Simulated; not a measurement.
# MnO3Ca, PBE: a self-consistent calculation at fixed positions

Program: an electronic-structure code (development build), plane waves with its own PAW datasets. The cell is a known structure type with other elements put in, at an estimated volume. It was generated, and needn't be a real material.

## Input

Lengths are in Å, energies in eV and positions fractional. Keys for the starting density, mixing and convergence are left out.

```yaml
crystal:
  lattice:
    - [3.74326238, 0.0, 0.0]
    - [0.0, 3.74326238, 0.0]
    - [0.0, 0.0, 3.74326238]
  atoms:
    - { symbol: Mn, position: [0.0, 0.0, 0.0], spin: -1.7 }
    - { symbol: O, position: [0.5, 0.0, 0.0] }
    - { symbol: O, position: [0.0, 0.5, 0.0] }
    - { symbol: O, position: [0.0, 0.0, 0.5] }
    - { symbol: Ca, position: [0.5, 0.5, 0.5] }
kpoints:
  mp_grid: { grid: [5, 5, 5], shift: [0.5, 0.5, 0.5] }
magnetization:
  spin_polarized: true
scf:
  occupations: { method: fermi_dirac, width: 0.0525 }
  lower_state_search: "off"
hamiltonian:
  pseudopotentials: { kind: paw }
  xc: pbe
basis:
  ecutwfc: 420
```

## Result

- Free energy: -7421.6610 eV per cell, -1484.3322 eV per atom (its zero depends on the PAW datasets)
- Valence electrons: 43
- Spin: collinear
- Total spin moment of the cell: about -3.0 μB

Electrons near each atom are the smooth valence density's integral over a sphere (radii in Å: Mn 1.40, O 0.95, Ca 1.40). The spheres may overlap, only waves up to 11 Å⁻¹ are summed, and the values aren't ionic charges. The spin moments are the program's own, from other spheres that don't overlap.

| Atom | Electrons | Spin moment, μB |
|---|---|---|
| Mn 1 | 16.14 | -2.31 |
| O 2 | 5.74 | -0.09 |
| O 3 | 5.74 | -0.09 |
| O 4 | 5.74 | -0.09 |
| Ca 5 | 8.43 | -0.01 |

Long-wave Fourier components of the smooth valence density, as its integral over the cell times exp(-iG·r), in electrons:

| h k l | d, Å | Re | Im |
|---|---|---|---|
| 0 0 1 | 3.743 | 9.83 | 0.00 |
| 0 1 0 | 3.743 | 9.83 | 0.00 |
| 1 0 0 | 3.743 | 9.83 | 0.00 |
| 0 1 1 | 2.647 | 10.3 | 0.00 |
| 0 1 -1 | 2.647 | 10.3 | 0.00 |
| 1 0 1 | 2.647 | 10.3 | 0.00 |
| 1 0 -1 | 2.647 | 10.3 | 0.00 |
| 1 1 0 | 2.647 | 10.3 | 0.00 |
| 1 -1 0 | 2.647 | 10.3 | 0.00 |
| 1 1 1 | 2.161 | -6.03 | 0.00 |
| 1 1 -1 | 2.161 | -6.03 | 0.00 |
| 1 -1 1 | 2.161 | -6.03 | 0.00 |
| 1 -1 -1 | 2.161 | -6.03 | 0.00 |
| 0 0 2 | 1.872 | 18.3 | 0.00 |

This state isn't known to be the ground state.
